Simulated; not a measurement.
# YRbS2, PBE: a self-consistent calculation at fixed positions

Program: an electronic-structure code (development build), plane waves with its own PAW datasets. The cell matches entry 2105804 of the Crystallography Open Database, at 1.016 times its volume per atom.

## Input

Lengths are in Å, energies in eV and positions fractional. Keys for the starting density, mixing and convergence are left out.

```yaml
crystal:
  lattice:
    - [4.066143, 0.0, 0.0]
    - [-2.033071, 3.52139, 0.0]
    - [-2.033071, 1.173797, 7.649805]
  atoms:
    - { symbol: "Y", position: [0.5, 0.5, 0.5] }
    - { symbol: Rb, position: [0.0, 0.0, 0.0] }
    - { symbol: S, position: [0.2309, 0.7691, 0.6927] }
    - { symbol: S, position: [0.7691, 0.2309, 0.3073] }
kpoints:
  mp_grid: { grid: [5, 5, 3], shift: [0.0, 0.0, 0.5] }
magnetization:
  spin_polarized: false
scf:
  occupations: { method: fermi_dirac }
  lower_state_search: "off"
hamiltonian:
  pseudopotentials: { kind: paw }
  xc: pbe
basis:
  ecutwfc: 420
```

## Result

- Free energy: -8927.6721 eV per cell, -2231.9180 eV per atom (its zero depends on the PAW datasets)
- Energy extrapolated to zero smearing: -8927.6721 eV per cell
- Valence electrons: 32
- k-points at the start of the run: 24
- Spin: not polarised

Electrons near each atom are the smooth valence density's integral over a sphere (radii in Å: Y 1.40, Rb 1.40, S 1.32). The spheres may overlap, only waves up to 11 Å⁻¹ are summed, and the values aren't ionic charges.

| Atom | Electrons |
|---|---|
| Y 1 | 8.80 |
| Rb 2 | 7.48 |
| S 3 | 5.39 |
| S 4 | 5.39 |

Long-wave Fourier components of the smooth valence density, as its integral over the cell times exp(-iG·r), in electrons:

| h k l | d, Å | Re | Im |
|---|---|---|---|
| 0 0 1 | 7.650 | -5.58 | 0.00 |
| 0 0 2 | 3.825 | 6.25 | 0.00 |
| 1 -1 -1 | 3.481 | -0.26 | 0.00 |
| 0 1 0 | 3.481 | -0.26 | 0.00 |
| 1 0 0 | 3.481 | -0.26 | 0.00 |
| 1 -1 0 | 3.366 | 4.37 | 0.00 |
| 0 1 1 | 3.366 | 4.37 | 0.00 |
| 1 0 -1 | 3.366 | 4.37 | 0.00 |
| 0 1 -1 | 3.001 | 14.2 | 0.00 |
| 1 0 1 | 3.001 | 14.2 | 0.00 |
| 1 -1 -2 | 3.001 | 14.2 | 0.00 |
| 0 1 2 | 2.794 | 1.62 | 0.00 |
| 1 0 -2 | 2.794 | 1.62 | 0.00 |
| 1 -1 1 | 2.794 | 1.62 | 0.00 |

This state isn't known to be the ground state.
